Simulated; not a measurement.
# Mn2Sb4Ca2, a composed functional: a self-consistent calculation at fixed positions

Program: an electronic-structure code (development build), plane waves with its own PAW datasets. The cell is a known structure type with other elements put in, at an estimated volume. It was generated, and needn't be a real material.

## Input

Lengths are in Å, energies in eV and positions fractional. Keys for the starting density, mixing and convergence are left out.

```yaml
crystal:
  lattice:
    - [0.0, 4.335655, 0.0]
    - [4.335655, 0.0, 0.0]
    - [2.167828, 2.167828, -11.647886]
  atoms:
    - { symbol: Mn, position: [0.75, 0.25, 0.5] }
    - { symbol: Mn, position: [0.25, 0.75, 0.5] }
    - { symbol: Sb, position: [0.5, 0.0, 0.0] }
    - { symbol: Sb, position: [0.0, 0.5, 0.0] }
    - { symbol: Sb, position: [0.3179, 0.3179, 0.3642] }
    - { symbol: Sb, position: [0.6821, 0.6821, 0.6358] }
    - { symbol: Ca, position: [0.1123, 0.1123, 0.7754] }
    - { symbol: Ca, position: [0.8877, 0.8877, 0.2246] }
kpoints:
  mp_grid: { grid: [4, 4, 2], shift: [0.5, 0.5, 0.5] }
magnetization:
  spin_polarized: false
scf:
  occupations: { method: gaussian, width: 0.0495 }
  lower_state_search: "off"
hamiltonian:
  pseudopotentials: { kind: paw }
  xc: { exchange: r2scan, correlation: pbe }
basis:
  ecutwfc: 500
```

## Result

- Free energy: -37445.8705 eV per cell, -4680.7338 eV per atom (its zero depends on the PAW datasets)
- Energy extrapolated to zero smearing: -37445.8617 eV per cell
- Valence electrons: 110
- k-points at the start of the run: 10
- Spin: not polarised

Electrons near each atom are the smooth valence density's integral over a sphere (radii in Å: Mn 1.40, Sb 1.40, Ca 1.40). The spheres may overlap, only waves up to 11 Å⁻¹ are summed, and the values aren't ionic charges.

| Atom | Electrons |
|---|---|
| Mn 1 | 14.28 |
| Mn 2 | 14.28 |
| Sb 3 | 13.09 |
| Sb 4 | 13.09 |
| Sb 5 | 13.24 |
| Sb 6 | 13.24 |
| Ca 7 | 8.29 |
| Ca 8 | 8.29 |

Long-wave Fourier components of the smooth valence density, as the integral over the cell of the density times exp(-iG·r), in electrons:

| h k l | d, Å | Re | Im |
|---|---|---|---|
| 0 0 1 | 11.648 | -16.3 | 0.00 |
| 0 0 2 | 5.824 | 33.6 | 0.00 |
| 0 1 0 | 4.263 | 1.30 | 0.00 |
| 1 0 0 | 4.263 | 1.30 | 0.00 |
| 0 1 1 | 4.263 | 1.30 | 0.00 |
| 1 0 1 | 4.263 | 1.30 | 0.00 |
| 0 0 3 | 3.883 | 9.09 | 0.00 |
| 0 1 -1 | 3.786 | 13.4 | 0.00 |
| 1 0 -1 | 3.786 | 13.4 | 0.00 |
| 0 1 2 | 3.786 | 13.4 | 0.00 |
| 1 0 2 | 3.786 | 13.4 | 0.00 |
| 0 1 -2 | 3.174 | -26.4 | 0.00 |
| 1 0 -2 | 3.174 | -26.4 | 0.00 |
| 0 1 3 | 3.174 | -26.4 | 0.00 |

This state isn't known to be the ground state. Spin polarisation was switched off, and a magnetic state may lie much lower.
